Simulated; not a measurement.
# SO4Zn, BLYP: a self-consistent calculation at fixed positions

Program: an electronic-structure code (development build), plane waves with its own PAW datasets. The cell is strained, with displaced atoms. It was generated, and needn't be a real material.

## Input

Lengths are in Å, energies in eV and positions fractional. Keys for the starting density, mixing and convergence are left out.

```yaml
crystal:
  lattice:
    - [-0.094613, 3.774468, 3.607936]
    - [3.57448, 0.046914, 3.466409]
    - [3.753324, 3.811784, -0.131929]
  atoms:
    - { symbol: S, position: [0.983008, 0.012119, 0.991909] }
    - { symbol: O, position: [0.884663, 0.866647, 0.888292] }
    - { symbol: O, position: [0.883338, 0.866655, 0.367465] }
    - { symbol: O, position: [0.379234, 0.865935, 0.883791] }
    - { symbol: O, position: [0.870834, 0.353251, 0.885477] }
    - { symbol: Zn, position: [0.75374, 0.748551, 0.739885] }
kpoints:
  mp_grid: { grid: [4, 5, 4], shift: [0.5, 0.0, 0.0] }
magnetization:
  spin_polarized: false
scf:
  occupations: { method: gaussian, width: 0.0839 }
  lower_state_search: "off"
hamiltonian:
  pseudopotentials: { kind: paw }
  xc: blyp
basis:
  ecutwfc: 420
```

## Result

- Free energy: -6505.2279 eV per cell, -1084.2047 eV per atom (its zero depends on the PAW datasets)
- Energy extrapolated to zero smearing: -6505.2279 eV per cell
- Valence electrons: 42
- k-points at the start of the run: 40
- Spin: not polarised

Electrons near each atom are the smooth valence density's integral over a sphere (radii in Å: S 1.32, O 0.95, Zn 1.40). The spheres may overlap, only waves up to 11 Å⁻¹ are summed, and the values aren't ionic charges.

| Atom | Electrons |
|---|---|
| S 1 | 8.97 |
| O 2 | 6.11 |
| O 3 | 5.91 |
| O 4 | 5.86 |
| O 5 | 6.21 |
| Zn 6 | 14.88 |

Long-wave Fourier components of the smooth valence density, as its integral over the cell times exp(-iG·r), in electrons:

| h k l | d, Å | Re | Im |
|---|---|---|---|
| 0 0 1 | 4.398 | 11.3 | 16.4 |
| 1 0 0 | 4.342 | 11.3 | 17.2 |
| 1 1 1 | 4.188 | 12.1 | -15.9 |
| 0 1 0 | 4.119 | 10.6 | 16.8 |
| 1 0 1 | 3.769 | -5.73 | -0.06 |
| 0 1 1 | 3.703 | -5.15 | -0.67 |
| 1 1 0 | 3.596 | -5.18 | 0.28 |
| 1 0 -1 | 2.682 | 9.57 | 0.18 |
| 1 1 2 | 2.672 | 9.51 | 1.28 |
| 1 -1 0 | 2.612 | 9.27 | 0.00 |
| 2 1 1 | 2.607 | 9.32 | 1.85 |
| 0 1 -1 | 2.597 | 9.26 | -0.52 |
| 1 2 1 | 2.488 | 8.94 | 0.18 |
| 0 1 2 | 2.292 | -2.75 | -1.90 |

This state isn't known to be the ground state.
